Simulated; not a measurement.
# Sb4Mn4, r2SCAN: a self-consistent calculation at fixed positions

Program: an electronic-structure code (development build), plane waves with its own PAW datasets. The cell is strained, with displaced atoms. It was generated, and needn't be a real material.

## Input

Lengths are in Å, energies in eV and positions fractional. Keys for the starting density, mixing and convergence are left out.

```yaml
crystal:
  lattice:
    - [1.881369, 3.6264, -5.828533]
    - [-2.022101, 3.483926, -0.137965]
    - [2.249015, 3.391209, 5.814392]
  atoms:
    - { symbol: Sb, position: [0.066378, 0.311812, 0.2935] }
    - { symbol: Sb, position: [0.539619, 0.356883, 0.782488] }
    - { symbol: Sb, position: [0.491503, 0.617332, 0.215751] }
    - { symbol: Sb, position: [0.960318, 0.689885, 0.717616] }
    - { symbol: Mn, position: [0.998539, 0.019859, 0.002291] }
    - { symbol: Mn, position: [0.495432, 0.978944, 0.496906] }
    - { symbol: Mn, position: [0.261389, 0.962039, 0.77405] }
    - { symbol: Mn, position: [0.736324, 0.017776, 0.235305] }
kpoints:
  mp_grid: { grid: [3, 5, 3], shift: [0.0, 0.5, 0.5] }
magnetization:
  spin_polarized: false
scf:
  occupations: { method: gaussian, width: 0.0437 }
  lower_state_search: "off"
hamiltonian:
  pseudopotentials: { kind: paw }
  xc: r2scan
basis:
  ecutwfc: 500
```

## Result

- Free energy: -41605.8940 eV per cell, -5200.7367 eV per atom (its zero depends on the PAW datasets)
- Energy extrapolated to zero smearing: -41605.8846 eV per cell
- Valence electrons: 120
- k-points at the start of the run: 23
- Spin: not polarised

Electrons near each atom are the smooth valence density's integral over a sphere (radii in Å: Sb 1.40, Mn 1.40). The spheres may overlap, only waves up to 11 Å⁻¹ are summed, and the values aren't ionic charges.

| Atom | Electrons |
|---|---|
| Sb 1 | 13.14 |
| Sb 2 | 13.18 |
| Sb 3 | 13.24 |
| Sb 4 | 13.12 |
| Mn 5 | 14.40 |
| Mn 6 | 14.44 |
| Mn 7 | 14.39 |
| Mn 8 | 14.44 |

Long-wave Fourier components of the smooth valence density, as its integral over the cell times exp(-iG·r), in electrons:

| h k l | d, Å | Re | Im |
|---|---|---|---|
| 0 0 1 | 6.148 | 2.59 | -0.32 |
| 1 0 0 | 5.962 | -3.21 | 0.17 |
| 1 0 -1 | 5.809 | 0.97 | -0.51 |
| 1 1 0 | 3.882 | 5.19 | -2.17 |
| 0 1 1 | 3.723 | -6.33 | -1.75 |
| 1 0 1 | 3.546 | 27.3 | 1.99 |
| 0 1 0 | 3.502 | 23.8 | 0.43 |
| 1 1 1 | 3.494 | 24.8 | 3.06 |
| 1 0 -2 | 3.449 | -4.32 | -1.52 |
| 2 0 -1 | 3.351 | 7.01 | -0.73 |
| 1 1 -1 | 3.105 | 30.6 | -2.87 |
| 0 0 2 | 3.074 | -31.8 | 2.26 |
| 2 1 0 | 3.050 | -31.0 | 3.72 |
| 2 0 0 | 2.981 | 30.3 | -5.09 |

This state isn't known to be the ground state.
